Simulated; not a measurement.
# Na4Zn2In2O8, r2SCAN: a self-consistent calculation at fixed positions

Program: an electronic-structure code (development build), plane waves with its own PAW datasets. The cell is a known structure type with other elements put in, at an estimated volume. It was generated, and needn't be a real material.

## Input

Lengths are in Å, energies in eV and positions fractional. Keys for the starting density, mixing and convergence are left out.

```yaml
crystal:
  lattice:
    - [7.316151, 0.0, 0.0]
    - [0.0, 5.673333, 0.0]
    - [-0.009479, 0.0, 5.428431]
  atoms:
    - { symbol: Na, position: [0.746, 0.695, 0.997] }
    - { symbol: Na, position: [0.246, 0.305, 0.497] }
    - { symbol: Na, position: [0.505, 0.177, 0.997] }
    - { symbol: Na, position: [0.005, 0.823, 0.497] }
    - { symbol: Zn, position: [0.003, 0.192, 0.999] }
    - { symbol: Zn, position: [0.503, 0.808, 0.499] }
    - { symbol: In, position: [0.245, 0.688, 0.0] }
    - { symbol: In, position: [0.745, 0.312, 0.5] }
    - { symbol: O, position: [0.724, 0.601, 0.435] }
    - { symbol: O, position: [0.224, 0.399, 0.935] }
    - { symbol: O, position: [0.556, 0.154, 0.437] }
    - { symbol: O, position: [0.056, 0.846, 0.937] }
    - { symbol: O, position: [0.935, 0.221, 0.359] }
    - { symbol: O, position: [0.435, 0.779, 0.859] }
    - { symbol: O, position: [0.286, 0.689, 0.302] }
    - { symbol: O, position: [0.786, 0.311, 0.802] }
kpoints:
  mp_grid: { grid: [3, 3, 4], shift: [0.5, 0.0, 0.0] }
magnetization:
  spin_polarized: false
scf:
  occupations: { method: fermi_dirac, width: 0.1075 }
  lower_state_search: "off"
hamiltonian:
  pseudopotentials: { kind: paw }
  xc: r2scan
basis:
  ecutwfc: 500
```

## Result

- Free energy: -28362.5428 eV per cell, -1772.6589 eV per atom (its zero depends on the PAW datasets)
- Energy extrapolated to zero smearing: -28362.3593 eV per cell
- Valence electrons: 134
- k-points at the start of the run: 14
- Spin: not polarised

Electrons near each atom are the smooth valence density's integral over a sphere (radii in Å: Na 1.40, Zn 1.40, In 1.40, O 0.95). The spheres may overlap, only waves up to 11 Å⁻¹ are summed, and the values aren't ionic charges.

| Atom | Electrons |
|---|---|
| Na 1 | 8.29 |
| Na 2 | 8.29 |
| Na 3 | 8.31 |
| Na 4 | 8.31 |
| Zn 5 | 11.51 |
| Zn 6 | 11.51 |
| In 7 | 15.05 |
| In 8 | 15.05 |
| O 9 | 5.88 |
| O 10 | 5.88 |
| O 11 | 5.88 |
| O 12 | 5.88 |
| O 13 | 5.90 |
| O 14 | 5.90 |
| O 15 | 5.90 |
| O 16 | 5.90 |

Long-wave Fourier components of the smooth valence density, as its integral over the cell times exp(-iG·r), in electrons:

| h k l | d, Å | Re | Im |
|---|---|---|---|
| 0 1 0 | 5.673 | -3.89 | 0.00 |
| 1 1 0 | 4.483 | 14.5 | -9.41 |
| 1 -1 0 | 4.483 | -14.5 | 9.41 |
| 1 0 -1 | 4.363 | 11.6 | -15.6 |
| 1 0 1 | 4.356 | 9.00 | -17.5 |
| 0 1 1 | 3.922 | 0.47 | 5.33 |
| 0 1 -1 | 3.922 | -0.47 | 5.33 |
| 2 0 0 | 3.658 | -2.91 | -1.33 |
| 1 1 -1 | 3.459 | 0.74 | 6.06 |
| 1 -1 -1 | 3.459 | 0.74 | 6.06 |
| 1 1 1 | 3.455 | 4.17 | 4.77 |
| 1 -1 1 | 3.455 | 4.17 | 4.77 |
| 2 1 0 | 3.074 | 38.0 | -1.30 |
| 2 -1 0 | 3.074 | 38.0 | -1.30 |

This state isn't known to be the ground state.
